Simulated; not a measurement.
# O2SiH4, r2SCAN: a self-consistent calculation at fixed positions

Program: an electronic-structure code (development build), plane waves with its own PAW datasets. The system is an isolated atom, molecule or cluster in a periodic box.

## Input

Lengths are in Å, energies in eV and positions fractional. Keys for the starting density, mixing and convergence are left out.

```yaml
crystal:
  lattice:
    - [10.375674, 0.0, 0.0]
    - [0.0, 10.70832, 0.0]
    - [0.0, 0.0, 11.722637]
  atoms:
    - { symbol: O, position: [0.380484657, 0.422225092, 0.378500752] }
    - { symbol: O, position: [0.394556453, 0.394949984, 0.487849194] }
    - { symbol: Si, position: [0.497047279, 0.515059091, 0.542767338] }
    - { symbol: H, position: [0.441039219, 0.368665191, 0.336765948] }
    - { symbol: H, position: [0.441289479, 0.631334809, 0.52093883] }
    - { symbol: H, position: [0.509738987, 0.494516122, 0.663234052] }
    - { symbol: H, position: [0.619515343, 0.505122072, 0.49100236] }
kpoints:
  mp_grid: { grid: [1, 1, 1], shift: [0.0, 0.0, 0.0] }
magnetization:
  spin_polarized: false
scf:
  occupations: { method: fermi_dirac }
  lower_state_search: "off"
hamiltonian:
  pseudopotentials: { kind: paw }
  xc: r2scan
basis:
  ecutwfc: 500
```

## Result

- Free energy: -1836.0748 eV per cell, -262.2964 eV per atom (its zero depends on the PAW datasets)
- Energy extrapolated to zero smearing: -1836.0748 eV per cell
- Valence electrons: 20
- k-points at the start of the run: 1
- Spin: not polarised

Electrons near each atom are the smooth valence density's integral over a sphere (radii in Å: O 0.95, Si 1.40, H 0.66). The spheres may overlap, only waves up to 11 Å⁻¹ are summed, and the values aren't ionic charges.

| Atom | Electrons |
|---|---|
| O 1 | 6.06 |
| O 2 | 5.97 |
| Si 3 | 4.46 |
| H 4 | 1.03 |
| H 5 | 0.79 |
| H 6 | 0.76 |
| H 7 | 0.78 |

Long-wave Fourier components of the smooth valence density, as its integral over the cell times exp(-iG·r), in electrons:

| h k l | d, Å | Re | Im |
|---|---|---|---|
| 0 0 1 | 11.723 | -16.6 | -3.45 |
| 0 1 0 | 10.708 | -16.6 | -6.00 |
| 1 0 0 | 10.376 | -15.8 | -7.78 |
| 0 1 1 | 7.906 | 11.0 | 7.57 |
| 0 1 -1 | 7.906 | 16.5 | 2.16 |
| 1 0 1 | 7.769 | 9.88 | 8.48 |
| 1 0 -1 | 7.769 | 16.4 | 4.21 |
| 1 1 0 | 7.452 | 9.09 | 10.4 |
| 1 -1 0 | 7.452 | 17.2 | 1.77 |
| 1 1 1 | 6.289 | -2.72 | -8.39 |
| 1 1 -1 | 6.289 | -12.3 | -8.43 |
| 1 -1 1 | 6.289 | -13.5 | -4.66 |
| 1 -1 -1 | 6.289 | -14.9 | 1.81 |
| 0 0 2 | 5.861 | 9.16 | 4.77 |

This state isn't known to be the ground state.
